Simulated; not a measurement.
# Ga8Tl2S6, PBE: a self-consistent calculation at fixed positions

Program: an electronic-structure code (development build), plane waves with its own PAW datasets. The cell is a known structure type with other elements put in, then strained and with its atoms displaced. It was generated, and needn't be a real material.

## Input

Lengths are in Å, energies in eV and positions fractional. Keys for the starting density, mixing and convergence are left out.

```yaml
crystal:
  lattice:
    - [4.348087, -0.014034, -0.043835]
    - [2.198013, -7.179523, -0.148073]
    - [0.112042, -0.188788, -11.008159]
  atoms:
    - { symbol: Ga, position: [0.133065, 0.758139, 0.440899] }
    - { symbol: Ga, position: [0.996291, 0.182819, 0.954406] }
    - { symbol: Ga, position: [0.917598, 0.21433, 0.514382] }
    - { symbol: Ga, position: [0.124792, 0.768361, 0.020039] }
    - { symbol: Tl, position: [0.212408, 0.484258, 0.772187] }
    - { symbol: Tl, position: [0.778365, 0.483876, 0.258985] }
    - { symbol: S, position: [0.106085, 0.833852, 0.248744] }
    - { symbol: S, position: [0.95834, 0.147339, 0.748487] }
    - { symbol: S, position: [0.687897, 0.697847, 0.550597] }
    - { symbol: S, position: [0.389969, 0.305773, 0.064216] }
    - { symbol: S, position: [0.305463, 0.336155, 0.428538] }
    - { symbol: S, position: [0.611864, 0.715238, 0.919842] }
    - { symbol: Ga, position: [0.492274, 0.034441, 0.621038] }
    - { symbol: Ga, position: [0.439832, 0.954379, 0.131062] }
    - { symbol: Ga, position: [0.542613, 0.025598, 0.348119] }
    - { symbol: Ga, position: [0.484519, 0.004237, 0.872646] }
kpoints:
  mp_grid: { grid: [4, 3, 2], shift: [0.5, 0.5, 0.0] }
magnetization:
  spin_polarized: false
scf:
  occupations: { method: fermi_dirac }
  lower_state_search: "off"
hamiltonian:
  pseudopotentials: { kind: paw }
  xc: pbe
basis:
  ecutwfc: 420
```

## Result

- Free energy: -58563.5916 eV per cell, -3660.2245 eV per atom (its zero depends on the PAW datasets)
- Energy extrapolated to zero smearing: -58563.4891 eV per cell
- Valence electrons: 166
- k-points at the start of the run: 12
- Spin: not polarised

Electrons near each atom are the smooth valence density's integral over a sphere (radii in Å: Ga 1.40, Tl 1.40, S 1.32). The spheres may overlap, only waves up to 11 Å⁻¹ are summed, and the values aren't ionic charges.

| Atom | Electrons |
|---|---|
| Ga 1 | 12.06 |
| Ga 2 | 12.09 |
| Ga 3 | 11.97 |
| Ga 4 | 12.03 |
| Tl 5 | 11.14 |
| Tl 6 | 11.18 |
| S 7 | 5.49 |
| S 8 | 5.33 |
| S 9 | 5.24 |
| S 10 | 5.17 |
| S 11 | 5.34 |
| S 12 | 5.48 |
| Ga 13 | 11.87 |
| Ga 14 | 12.14 |
| Ga 15 | 11.93 |
| Ga 16 | 12.35 |

Long-wave Fourier components of the smooth valence density, as its integral over the cell times exp(-iG·r), in electrons:

| h k l | d, Å | Re | Im |
|---|---|---|---|
| 0 0 1 | 11.002 | 1.94 | -3.53 |
| 0 1 0 | 7.169 | 32.4 | -1.46 |
| 0 1 1 | 6.104 | 17.3 | 7.10 |
| 0 1 -1 | 5.913 | -9.19 | 4.80 |
| 0 0 2 | 5.501 | 18.5 | 13.7 |
| 0 1 2 | 4.439 | 14.3 | -0.41 |
| 0 1 -2 | 4.293 | 12.7 | 4.05 |
| 1 1 0 | 4.167 | -16.3 | -5.83 |
| 1 0 0 | 4.153 | -5.16 | -13.7 |
| 1 1 1 | 3.936 | -3.76 | -13.4 |
| 1 0 1 | 3.897 | 4.12 | -9.34 |
| 1 0 -1 | 3.874 | -6.42 | -13.3 |
| 1 1 -1 | 3.860 | 3.24 | -2.15 |
| 0 0 3 | 3.667 | -0.63 | 3.24 |

This state isn't known to be the ground state.
